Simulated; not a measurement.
# SrCo, PBE0: a self-consistent calculation at fixed positions

Program: an electronic-structure code (development build), plane waves with its own PAW datasets. The cell is a known structure type with other elements put in, then strained and with its atoms displaced. It was generated, and needn't be a real material.

## Input

Lengths are in Å, energies in eV and positions fractional. Keys for the starting density, mixing and convergence are left out.

```yaml
crystal:
  lattice:
    - [3.561295, -0.066206, -0.043978]
    - [-0.066206, 3.47596, -0.074358]
    - [-0.043978, -0.074358, 3.410371]
  atoms:
    - { symbol: Sr, position: [0.998089, 0.927928, 0.030095] }
    - { symbol: Co, position: [0.499476, 0.562658, 0.536241] }
kpoints:
  mp_grid: { grid: [3, 4, 4], shift: [0, 0, 0] }
magnetization:
  spin_polarized: false
scf:
  occupations: { method: fermi_dirac }
hamiltonian:
  pseudopotentials: { kind: paw }
  xc: pbe0
basis:
  ecutwfc: 420
```

## Result

The hybrid ran on the mesh above. Its free energy and density were then corrected to a 5×5×5 mesh, by adding the change that a PBE run showed between the two meshes.

- Free energy: -8668.1991 eV per cell, -4334.0996 eV per atom (its zero depends on the PAW datasets)
- Valence electrons: 27
- k-points at the start of the run: 26
- Spin: not polarised

Electrons near each atom are the smooth valence density's integral over a sphere (radii in Å: Sr 1.40, Co 1.39). The spheres may overlap, only waves up to 11 Å⁻¹ are summed, and the values aren't ionic charges.

| Atom | Electrons |
|---|---|
| Sr 1 | 8.24 |
| Co 2 | 16.43 |

Long-wave Fourier components of the smooth valence density, as its integral over the cell times exp(-iG·r), in electrons:

| h k l | d, Å | Re | Im |
|---|---|---|---|
| 1 0 0 | 3.558 | -8.16 | 0.02 |
| 0 1 0 | 3.472 | -7.64 | 7.59 |
| 0 0 1 | 3.407 | -7.92 | 2.05 |
| 1 -1 0 | 2.534 | 13.9 | 2.89 |
| 1 0 -1 | 2.494 | 14.6 | 3.31 |
| 0 1 -1 | 2.487 | 14.1 | 0.24 |
| 1 1 0 | 2.438 | 13.4 | -2.73 |
| 1 0 1 | 2.429 | 14.2 | -3.10 |
| 0 1 1 | 2.380 | 12.2 | -5.57 |
| 1 -1 1 | 2.046 | -7.64 | -3.11 |
| 1 1 -1 | 2.031 | -7.66 | 3.06 |
| 1 -1 -1 | 2.021 | -5.52 | -6.27 |
| 1 1 1 | 1.938 | -5.53 | 6.01 |
| 2 0 0 | 1.779 | 10.2 | 0.10 |

This state isn't known to be the ground state.
